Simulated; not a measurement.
# Cs2S4Ag6, r2SCAN: a self-consistent calculation at fixed positions

Program: an electronic-structure code (development build), plane waves with its own PAW datasets. The cell matches entry 1509993 of the Crystallography Open Database, at 0.997 times its volume per atom.

## Input

Lengths are in Å, energies in eV and positions fractional. Keys for the starting density, mixing and convergence are left out.

```yaml
crystal:
  lattice:
    - [0.0, 4.320926, 0.0]
    - [8.079883, -2.160463, 0.0]
    - [3.505465, 0.0, -8.258344]
  atoms:
    - { symbol: Cs, position: [0.1356, 0.2712, 0.9572] }
    - { symbol: Cs, position: [0.8644, 0.7288, 0.0428] }
    - { symbol: S, position: [0.1924, 0.3848, 0.3167] }
    - { symbol: S, position: [0.8076, 0.6152, 0.6833] }
    - { symbol: Ag, position: [0.5954, 0.1908, 0.3527] }
    - { symbol: Ag, position: [0.4046, 0.8092, 0.6473] }
    - { symbol: Ag, position: [0.6886, 0.3772, 0.5752] }
    - { symbol: Ag, position: [0.3114, 0.6228, 0.4248] }
    - { symbol: Ag, position: [0.0564, 0.1128, 0.6028] }
    - { symbol: Ag, position: [0.9436, 0.8872, 0.3972] }
    - { symbol: S, position: [0.5215, 0.043, 0.7658] }
    - { symbol: S, position: [0.4785, 0.957, 0.2342] }
kpoints:
  mp_grid: { grid: [4, 3, 2], shift: [0.0, 0.0, 0.0] }
magnetization:
  spin_polarized: false
scf:
  occupations: { method: fermi_dirac, width: 0.0149 }
  lower_state_search: "off"
hamiltonian:
  pseudopotentials: { kind: paw }
  xc: r2scan
basis:
  ecutwfc: 500
```

## Result

- Free energy: -60624.8546 eV per cell, -5052.0712 eV per atom (its zero depends on the PAW datasets)
- Energy extrapolated to zero smearing: -60624.8546 eV per cell
- Valence electrons: 156
- k-points at the start of the run: 14
- Spin: not polarised

Electrons near each atom are the smooth valence density's integral over a sphere (radii in Å: Cs 1.40, S 1.32, Ag 1.40). The spheres may overlap, only waves up to 11 Å⁻¹ are summed, and the values aren't ionic charges.

| Atom | Electrons |
|---|---|
| Cs 1 | 6.69 |
| Cs 2 | 6.69 |
| S 3 | 5.31 |
| S 4 | 5.31 |
| Ag 5 | 18.06 |
| Ag 6 | 18.06 |
| Ag 7 | 18.07 |
| Ag 8 | 18.07 |
| Ag 9 | 18.08 |
| Ag 10 | 18.08 |
| S 11 | 5.36 |
| S 12 | 5.36 |

Long-wave Fourier components of the smooth valence density, as its integral over the cell times exp(-iG·r), in electrons:

| h k l | d, Å | Re | Im |
|---|---|---|---|
| 0 0 1 | 8.258 | -70.6 | 0.00 |
| 0 1 0 | 7.438 | 14.7 | 0.00 |
| 0 1 1 | 7.068 | -5.14 | 0.00 |
| 0 1 -1 | 4.690 | -2.52 | 0.00 |
| 0 1 2 | 4.416 | -13.8 | 0.00 |
| 1 0 0 | 4.149 | -6.71 | 0.00 |
| 1 -1 0 | 4.149 | -6.71 | 0.00 |
| 0 0 2 | 4.129 | 12.7 | 0.00 |
| 0 2 1 | 4.032 | -1.27 | 0.00 |
| 1 0 1 | 3.881 | 7.65 | 0.00 |
| 1 -1 -1 | 3.881 | 7.65 | 0.00 |
| 0 2 0 | 3.719 | -17.1 | 0.00 |
| 1 -1 1 | 3.555 | 4.16 | 0.00 |
| 1 0 -1 | 3.555 | 4.16 | 0.00 |

This state isn't known to be the ground state.
